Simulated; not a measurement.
# Yb2P2S6, a composed functional: a self-consistent calculation at fixed positions

Program: an electronic-structure code (development build), plane waves with its own PAW datasets. The cell is a known structure type with other elements put in, at an estimated volume. It was generated, and needn't be a real material.

## Input

Lengths are in Å, energies in eV and positions fractional. Keys for the starting density, mixing and convergence are left out.

```yaml
crystal:
  lattice:
    - [5.881156, 3.707336, 0.0]
    - [5.881156, -3.707336, 0.0]
    - [4.016632, 0.0, -5.61623]
  atoms:
    - { symbol: Yb, position: [0.2407, 0.7593, 0.0] }
    - { symbol: Yb, position: [0.7593, 0.2407, 0.0] }
    - { symbol: P, position: [0.1539, 0.1539, 0.4194] }
    - { symbol: P, position: [0.8461, 0.8461, 0.5806] }
    - { symbol: S, position: [0.7788, 0.2212, 0.5] }
    - { symbol: S, position: [0.2212, 0.7788, 0.5] }
    - { symbol: S, position: [0.1978, 0.1978, 0.6739] }
    - { symbol: S, position: [0.8022, 0.8022, 0.3261] }
    - { symbol: S, position: [0.3192, 0.3192, 0.0615] }
    - { symbol: S, position: [0.6808, 0.6808, 0.9385] }
kpoints:
  mp_grid: { grid: [3, 3, 3], shift: [0.0, 0.0, 0.5] }
magnetization:
  spin_polarized: false
scf:
  occupations: { method: fermi_dirac, width: 0.0543 }
  lower_state_search: "off"
hamiltonian:
  pseudopotentials: { kind: paw }
  xc: { exchange: b88, correlation: pbe }
basis:
  ecutwfc: 420
```

## Result

- Free energy: -34614.8615 eV per cell, -3461.4862 eV per atom (its zero depends on the PAW datasets)
- Energy extrapolated to zero smearing: -34614.8246 eV per cell
- Valence electrons: 94
- k-points at the start of the run: 10
- Spin: not polarised

Electrons near each atom are the smooth valence density's integral over a sphere (radii in Å: Yb 1.40, P 1.39, S 1.32). The spheres may overlap, only waves up to 11 Å⁻¹ are summed, and the values aren't ionic charges.

| Atom | Electrons |
|---|---|
| Yb 1 | 22.07 |
| Yb 2 | 22.07 |
| P 3 | 5.03 |
| P 4 | 5.03 |
| S 5 | 5.33 |
| S 6 | 5.33 |
| S 7 | 5.44 |
| S 8 | 5.44 |
| S 9 | 5.49 |
| S 10 | 5.49 |

Long-wave Fourier components of the smooth valence density, as its integral over the cell times exp(-iG·r), in electrons:

| h k l | d, Å | Re | Im |
|---|---|---|---|
| 0 1 0 | 5.861 | 7.40 | 0.00 |
| 1 0 0 | 5.861 | 7.40 | 0.00 |
| 0 0 1 | 5.616 | 30.6 | 0.00 |
| 1 1 1 | 5.582 | 37.0 | 0.00 |
| 0 1 1 | 5.053 | -5.54 | 0.00 |
| 1 0 1 | 5.053 | -5.54 | 0.00 |
| 1 1 0 | 4.784 | 34.0 | 0.00 |
| 1 -1 0 | 3.707 | -24.0 | 0.00 |
| 0 1 -1 | 3.482 | -6.43 | 0.00 |
| 1 0 -1 | 3.482 | -6.43 | 0.00 |
| 1 2 1 | 3.466 | 9.95 | 0.00 |
| 2 1 1 | 3.466 | 9.95 | 0.00 |
| 1 1 2 | 3.452 | 44.9 | 0.00 |
| 1 -1 1 | 3.094 | -28.7 | 0.00 |

This state isn't known to be the ground state.
